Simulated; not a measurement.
# BrI2NLi6, PBE: a self-consistent calculation at fixed positions

Program: an electronic-structure code (development build), plane waves with its own PAW datasets. The cell is strained, with displaced atoms. It was generated, and needn't be a real material.

## Input

Lengths are in Å, energies in eV and positions fractional. Keys for the starting density, mixing and convergence are left out.

```yaml
crystal:
  lattice:
    - [-0.037778, 4.540064, 4.531198]
    - [4.598405, 0.002609, 4.49081]
    - [4.608684, 4.509955, -0.007669]
  atoms:
    - { symbol: Br, position: [0.001157, 0.000179, 0.997367] }
    - { symbol: I, position: [0.750953, 0.753346, 0.74619] }
    - { symbol: I, position: [0.252849, 0.250305, 0.246269] }
    - { symbol: "N", position: [0.494237, 0.496782, 0.499465] }
    - { symbol: Li, position: [0.686417, 0.314291, 0.681845] }
    - { symbol: Li, position: [0.683845, 0.31745, 0.316679] }
    - { symbol: Li, position: [0.322575, 0.677835, 0.313998] }
    - { symbol: Li, position: [0.317602, 0.681482, 0.68761] }
    - { symbol: Li, position: [0.679106, 0.682832, 0.31949] }
    - { symbol: Li, position: [0.315779, 0.319467, 0.686563] }
kpoints:
  mp_grid: { grid: [4, 4, 4], shift: [0.0, 0.5, 0.5] }
magnetization:
  spin_polarized: false
scf:
  occupations: { method: methfessel_paxton, width: 0.1481 }
  lower_state_search: "off"
hamiltonian:
  pseudopotentials: { kind: paw }
  xc: pbe
basis:
  ecutwfc: 420
```

## Result

- Free energy: -19428.5666 eV per cell, -1942.8567 eV per atom (its zero depends on the PAW datasets)
- Energy extrapolated to zero smearing: -19428.5666 eV per cell
- Valence electrons: 64
- k-points at the start of the run: 32
- Spin: not polarised

Electrons near each atom are the smooth valence density's integral over a sphere (radii in Å: Br 1.40, I 1.40, N 1.02, Li 1.40). The spheres may overlap, only waves up to 11 Å⁻¹ are summed, and the values aren't ionic charges.

| Atom | Electrons |
|---|---|
| Br 1 | 6.10 |
| I 2 | 15.12 |
| I 3 | 15.12 |
| N 4 | 5.22 |
| Li 5 | 3.54 |
| Li 6 | 3.59 |
| Li 7 | 3.81 |
| Li 8 | 3.43 |
| Li 9 | 3.61 |
| Li 10 | 3.84 |

Long-wave Fourier components of the smooth valence density, as its integral over the cell times exp(-iG·r), in electrons:

| h k l | d, Å | Re | Im |
|---|---|---|---|
| 1 0 0 | 5.299 | -5.62 | -0.19 |
| 0 0 1 | 5.252 | -5.29 | 0.11 |
| 1 1 1 | 5.241 | -5.50 | -0.23 |
| 0 1 0 | 5.236 | -5.21 | -0.15 |
| 0 1 1 | 4.622 | -11.1 | -0.06 |
| 1 0 1 | 4.524 | -11.0 | -0.13 |
| 1 1 0 | 4.515 | -10.9 | 0.81 |
| 1 0 -1 | 3.247 | 27.8 | -0.99 |
| 1 -1 0 | 3.243 | 27.9 | 0.28 |
| 1 1 2 | 3.223 | 27.5 | 0.76 |
| 1 2 1 | 3.213 | 27.6 | 0.31 |
| 2 1 1 | 3.207 | 27.6 | 0.10 |
| 0 1 -1 | 3.184 | 27.3 | -0.74 |
| 1 -1 -1 | 2.790 | -0.36 | -0.04 |

This state isn't known to be the ground state.
